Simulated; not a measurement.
# Sr2CuO2Br2Mg2H4, PBE: a self-consistent calculation at fixed positions

Program: an electronic-structure code (development build), plane waves with its own PAW datasets. The cell is a stack of two films. It was generated, and needn't be a real material.

## Input

Lengths are in Å, energies in eV and positions fractional. Keys for the starting density, mixing and convergence are left out.

```yaml
crystal:
  lattice:
    - [4.267362, -0.016821, -0.007909]
    - [-0.01379, 3.392774, 0.025395]
    - [-0.025701, 0.100663, 14.071925]
  atoms:
    - { symbol: Sr, position: [0.41656, 0.987243, 0.465341] }
    - { symbol: Sr, position: [0.405852, 0.995954, 0.193546] }
    - { symbol: Cu, position: [0.92458, 0.460258, 0.318692] }
    - { symbol: O, position: [0.413789, 0.483642, 0.333386] }
    - { symbol: O, position: [0.892067, 0.968973, 0.324421] }
    - { symbol: Br, position: [0.902493, 0.490557, 0.132435] }
    - { symbol: Br, position: [0.915189, 0.476678, 0.522019] }
    - { symbol: Mg, position: [0.510511, 0.998537, 0.701398] }
    - { symbol: Mg, position: [0.030897, 0.495548, 0.856313] }
    - { symbol: H, position: [0.833697, 0.991991, 0.798213] }
    - { symbol: H, position: [0.328303, 0.512202, 0.760797] }
    - { symbol: H, position: [0.223864, 0.997882, 0.911689] }
    - { symbol: H, position: [0.698421, 0.475426, 0.94633] }
kpoints:
  mp_grid: { grid: [4, 5, 2], shift: [0.5, 0.5, 0.5] }
magnetization:
  spin_polarized: false
scf:
  occupations: { method: fermi_dirac, width: 0.056 }
  lower_state_search: "off"
hamiltonian:
  pseudopotentials: { kind: paw }
  xc: pbe
basis:
  ecutwfc: 420
```

## Result

- Free energy: -24328.0997 eV per cell, -1871.3923 eV per atom (its zero depends on the PAW datasets)
- Energy extrapolated to zero smearing: -24328.0664 eV per cell
- Valence electrons: 89
- k-points at the start of the run: 20
- Spin: not polarised

Electrons near each atom are the smooth valence density's integral over a sphere (radii in Å: Sr 1.40, Cu 1.40, O 0.95, Br 1.40, Mg 1.40, H 0.66). The spheres may overlap, only waves up to 11 Å⁻¹ are summed, and the values aren't ionic charges.

| Atom | Electrons |
|---|---|
| Sr 1 | 8.21 |
| Sr 2 | 8.18 |
| Cu 3 | 20.04 |
| O 4 | 5.61 |
| O 5 | 5.86 |
| Br 6 | 6.30 |
| Br 7 | 6.26 |
| Mg 8 | 8.81 |
| Mg 9 | 8.99 |
| H 10 | 0.65 |
| H 11 | 0.67 |
| H 12 | 0.60 |
| H 13 | 0.57 |

Long-wave Fourier components of the smooth valence density, as its integral over the cell times exp(-iG·r), in electrons:

| h k l | d, Å | Re | Im |
|---|---|---|---|
| 0 0 1 | 14.071 | -16.3 | -22.8 |
| 0 0 2 | 7.035 | -21.6 | 19.8 |
| 0 0 3 | 4.690 | 5.60 | 2.46 |
| 1 0 0 | 4.267 | 10.6 | 5.15 |
| 1 0 -1 | 4.088 | -2.01 | 7.66 |
| 1 0 1 | 4.080 | 9.59 | -13.0 |
| 1 0 -2 | 3.654 | -0.64 | -21.9 |
| 1 0 2 | 3.643 | -4.87 | 15.2 |
| 0 0 4 | 3.518 | -5.75 | -11.5 |
| 0 1 0 | 3.392 | -11.1 | -3.62 |
| 0 1 1 | 3.309 | -5.26 | 11.7 |
| 0 1 -1 | 3.287 | 0.40 | -9.42 |
| 1 0 -3 | 3.162 | 3.42 | -1.65 |
| 1 0 3 | 3.151 | 0.81 | 21.8 |

This state isn't known to be the ground state.
